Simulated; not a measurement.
# Yb4Sn2Ga4, PBE: a self-consistent calculation at fixed positions

Program: an electronic-structure code (development build), plane waves with its own PAW datasets. The cell is a known structure type with other elements put in, then strained and with its atoms displaced. It was generated, and needn't be a real material.

## Input

Lengths are in Å, energies in eV and positions fractional. Keys for the starting density, mixing and convergence are left out.

```yaml
crystal:
  lattice:
    - [7.45669, 0.000412, 0.00022]
    - [0.000412, 7.457086, -0.00206]
    - [0.000131, -0.001231, 4.456351]
  atoms:
    - { symbol: Yb, position: [0.187585, 0.658819, 0.449344] }
    - { symbol: Yb, position: [0.298189, 0.20719, 0.541166] }
    - { symbol: Yb, position: [0.790439, 0.29806, 0.496217] }
    - { symbol: Yb, position: [0.708837, 0.84071, 0.523405] }
    - { symbol: Sn, position: [0.996495, 0.012612, 0.96568] }
    - { symbol: Sn, position: [0.503887, 0.491444, 0.983999] }
    - { symbol: Ga, position: [0.373204, 0.888916, 0.939548] }
    - { symbol: Ga, position: [0.120157, 0.36459, 0.073727] }
    - { symbol: Ga, position: [0.670335, 0.105184, 0.991063] }
    - { symbol: Ga, position: [0.854589, 0.648337, 0.940852] }
kpoints:
  mp_grid: { grid: [3, 3, 4], shift: [0.0, 0.0, 0.0] }
magnetization:
  spin_polarized: false
scf:
  occupations: { method: fermi_dirac }
  lower_state_search: "off"
hamiltonian:
  pseudopotentials: { kind: paw }
  xc: pbe
basis:
  ecutwfc: 420
```

## Result

- Free energy: -82363.9330 eV per cell, -8236.3933 eV per atom (its zero depends on the PAW datasets)
- Energy extrapolated to zero smearing: -82363.7077 eV per cell
- Valence electrons: 176
- k-points at the start of the run: 19
- Spin: not polarised

Electrons near each atom are the smooth valence density's integral over a sphere (radii in Å: Yb 1.40, Sn 1.40, Ga 1.40). The spheres may overlap, only waves up to 11 Å⁻¹ are summed, and the values aren't ionic charges.

| Atom | Electrons |
|---|---|
| Yb 1 | 21.98 |
| Yb 2 | 22.05 |
| Yb 3 | 22.05 |
| Yb 4 | 22.11 |
| Sn 5 | 12.33 |
| Sn 6 | 12.21 |
| Ga 7 | 11.91 |
| Ga 8 | 12.09 |
| Ga 9 | 12.21 |
| Ga 10 | 12.03 |

Long-wave Fourier components of the smooth valence density, as its integral over the cell times exp(-iG·r), in electrons:

| h k l | d, Å | Re | Im |
|---|---|---|---|
| 0 1 0 | 7.457 | 2.86 | -5.99 |
| 1 0 0 | 7.457 | 3.71 | 5.13 |
| 1 1 0 | 5.273 | -9.92 | 11.9 |
| 1 -1 0 | 5.272 | -5.09 | 10.9 |
| 0 0 1 | 4.456 | -15.4 | 8.38 |
| 0 1 -1 | 3.826 | 5.38 | -7.24 |
| 1 0 1 | 3.825 | -7.65 | -5.74 |
| 1 0 -1 | 3.825 | 6.40 | 8.92 |
| 0 1 1 | 3.824 | 2.27 | 15.4 |
| 0 2 0 | 3.728 | -26.9 | 0.99 |
| 2 0 0 | 3.728 | -48.5 | -1.49 |
| 1 1 -1 | 3.404 | 4.14 | -3.64 |
| 1 -1 1 | 3.404 | 19.9 | 8.29 |
| 1 1 1 | 3.403 | 16.1 | -17.7 |

This state isn't known to be the ground state.
